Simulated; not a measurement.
# Mo2Se4, a composed functional: a self-consistent calculation at fixed positions

Program: an electronic-structure code (development build), plane waves with its own PAW datasets. The cell is a known structure type with other elements put in, at an estimated volume. It was generated, and needn't be a real material.

## Input

Lengths are in Å, energies in eV and positions fractional. Keys for the starting density, mixing and convergence are left out.

```yaml
crystal:
  lattice:
    - [1.658491, 2.872591, 0.0]
    - [-1.658491, 2.872591, 0.0]
    - [0.0, 0.0, 13.174404]
  atoms:
    - { symbol: Mo, position: [0.33333, 0.33334, 0.25] }
    - { symbol: Mo, position: [0.66666, 0.66667, 0.75] }
    - { symbol: Se, position: [0.33333, 0.33334, 0.621] }
    - { symbol: Se, position: [0.66666, 0.66667, 0.121] }
    - { symbol: Se, position: [0.33333, 0.33334, 0.879] }
    - { symbol: Se, position: [0.66667, 0.66667, 0.379] }
kpoints:
  mp_grid: { grid: [4, 4, 1], shift: [0, 0, 0] }
magnetization:
  spin_polarized: false
scf:
  occupations: { method: cold, width: 0.1743 }
hamiltonian:
  pseudopotentials: { kind: paw }
  xc:
    exchange: pbe
    correlation: pbe
    exx: [{ coeff: 0.367, omega: 0.903 }, { coeff: 0.102 }]
total_charge: -1
basis:
  ecutwfc: 420
```

## Result

The hybrid ran on the mesh above. Its free energy and density were then corrected to a 6×6×2 mesh, by adding the change that a PBE run showed between the two meshes.

- Free energy: -31792.5803 eV per cell, -5298.7634 eV per atom (its zero depends on the PAW datasets)
- Valence electrons: 93
- k-points at the start of the run: 4
- Spin: not polarised

Electrons near each atom are the smooth valence density's integral over a sphere (radii in Å: Mo 1.40, Se 1.40). The spheres may overlap, only waves up to 11 Å⁻¹ are summed, and the values aren't ionic charges.

| Atom | Electrons |
|---|---|
| Mo 1 | 12.84 |
| Mo 2 | 12.84 |
| Se 3 | 15.23 |
| Se 4 | 15.23 |
| Se 5 | 15.23 |
| Se 6 | 15.23 |

Long-wave Fourier components of the smooth valence density, as its integral over the cell times exp(-iG·r), in electrons:

| h k l | d, Å | Re | Im |
|---|---|---|---|
| 0 0 2 | 6.587 | -21.4 | 0.00 |
| 0 0 4 | 3.294 | -28.9 | 0.00 |
| 0 1 0 | 2.873 | -28.5 | 0.00 |
| 1 0 0 | 2.873 | -28.5 | 0.00 |
| 1 1 0 | 2.873 | -28.5 | 0.00 |
| 0 1 1 | 2.807 | 12.5 | 0.00 |
| 0 1 -1 | 2.807 | -12.5 | 0.00 |
| 1 0 1 | 2.807 | 12.5 | 0.00 |
| 1 0 -1 | 2.807 | -12.5 | 0.00 |
| 1 1 1 | 2.807 | -12.5 | 0.00 |
| 1 1 -1 | 2.807 | 12.5 | 0.00 |
| 0 1 2 | 2.633 | 5.55 | 0.00 |
| 0 1 -2 | 2.633 | 5.55 | 0.00 |
| 1 0 2 | 2.633 | 5.55 | 0.00 |

This state isn't known to be the ground state.
